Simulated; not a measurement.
# O7Mg2As2, LDA: a self-consistent calculation at fixed positions

Program: an electronic-structure code (development build), plane waves with its own PAW datasets. The cell is a known structure type with other elements put in, at an estimated volume. It was generated, and needn't be a real material.

## Input

Lengths are in Å, energies in eV and positions fractional. Keys for the starting density, mixing and convergence are left out.

```yaml
crystal:
  lattice:
    - [3.284784, 4.190757, 0.0]
    - [3.284784, -4.190757, 0.0]
    - [1.110632, 0.0, -4.428143]
  atoms:
    - { symbol: O, position: [0.0, 0.0, 0.0] }
    - { symbol: O, position: [0.388, 0.078, 0.29] }
    - { symbol: O, position: [0.922, 0.612, 0.71] }
    - { symbol: O, position: [0.612, 0.922, 0.71] }
    - { symbol: O, position: [0.078, 0.388, 0.29] }
    - { symbol: Mg, position: [0.306, 0.694, 0.5] }
    - { symbol: Mg, position: [0.694, 0.306, 0.5] }
    - { symbol: As, position: [0.217, 0.217, 0.105] }
    - { symbol: As, position: [0.783, 0.783, 0.895] }
    - { symbol: O, position: [0.405, 0.405, 0.778] }
    - { symbol: O, position: [0.595, 0.595, 0.222] }
kpoints:
  mp_grid: { grid: [4, 4, 4], shift: [0.0, 0.0, 0.5] }
magnetization:
  spin_polarized: false
scf:
  occupations: { method: fermi_dirac, width: 0.124 }
  lower_state_search: "off"
hamiltonian:
  pseudopotentials: { kind: paw }
  xc: lda
basis:
  ecutwfc: 420
```

## Result

- Free energy: -17239.0736 eV per cell, -1567.1885 eV per atom (its zero depends on the PAW datasets)
- Energy extrapolated to zero smearing: -17239.0736 eV per cell
- Valence electrons: 92
- k-points at the start of the run: 20
- Spin: not polarised

Electrons near each atom are the smooth valence density's integral over a sphere (radii in Å: O 0.95, Mg 1.40, As 1.40). The spheres may overlap, only waves up to 11 Å⁻¹ are summed, and the values aren't ionic charges.

| Atom | Electrons |
|---|---|
| O 1 | 6.12 |
| O 2 | 5.95 |
| O 3 | 5.95 |
| O 4 | 5.95 |
| O 5 | 5.95 |
| Mg 6 | 9.56 |
| Mg 7 | 9.56 |
| As 8 | 18.18 |
| As 9 | 18.18 |
| O 10 | 5.84 |
| O 11 | 5.84 |

Long-wave Fourier components of the smooth valence density, as its integral over the cell times exp(-iG·r), in electrons:

| h k l | d, Å | Re | Im |
|---|---|---|---|
| 0 1 0 | 5.073 | -3.18 | 0.00 |
| 1 0 0 | 5.073 | -3.18 | 0.00 |
| 0 0 1 | 4.428 | 4.21 | 0.00 |
| 1 -1 0 | 4.191 | 19.0 | 0.00 |
| 0 1 1 | 3.711 | -6.39 | 0.00 |
| 1 0 1 | 3.711 | -6.39 | 0.00 |
| 1 1 0 | 3.186 | -14.4 | 0.00 |
| 0 1 -1 | 3.056 | 27.7 | 0.00 |
| 1 0 -1 | 3.056 | 27.7 | 0.00 |
| 1 -1 1 | 3.044 | 34.2 | 0.00 |
| 1 -1 -1 | 3.044 | 34.2 | 0.00 |
| 1 1 1 | 2.949 | -35.4 | 0.00 |
| 1 -2 0 | 2.559 | 10.8 | 0.00 |
| 2 -1 0 | 2.559 | 10.8 | 0.00 |

This state isn't known to be the ground state.
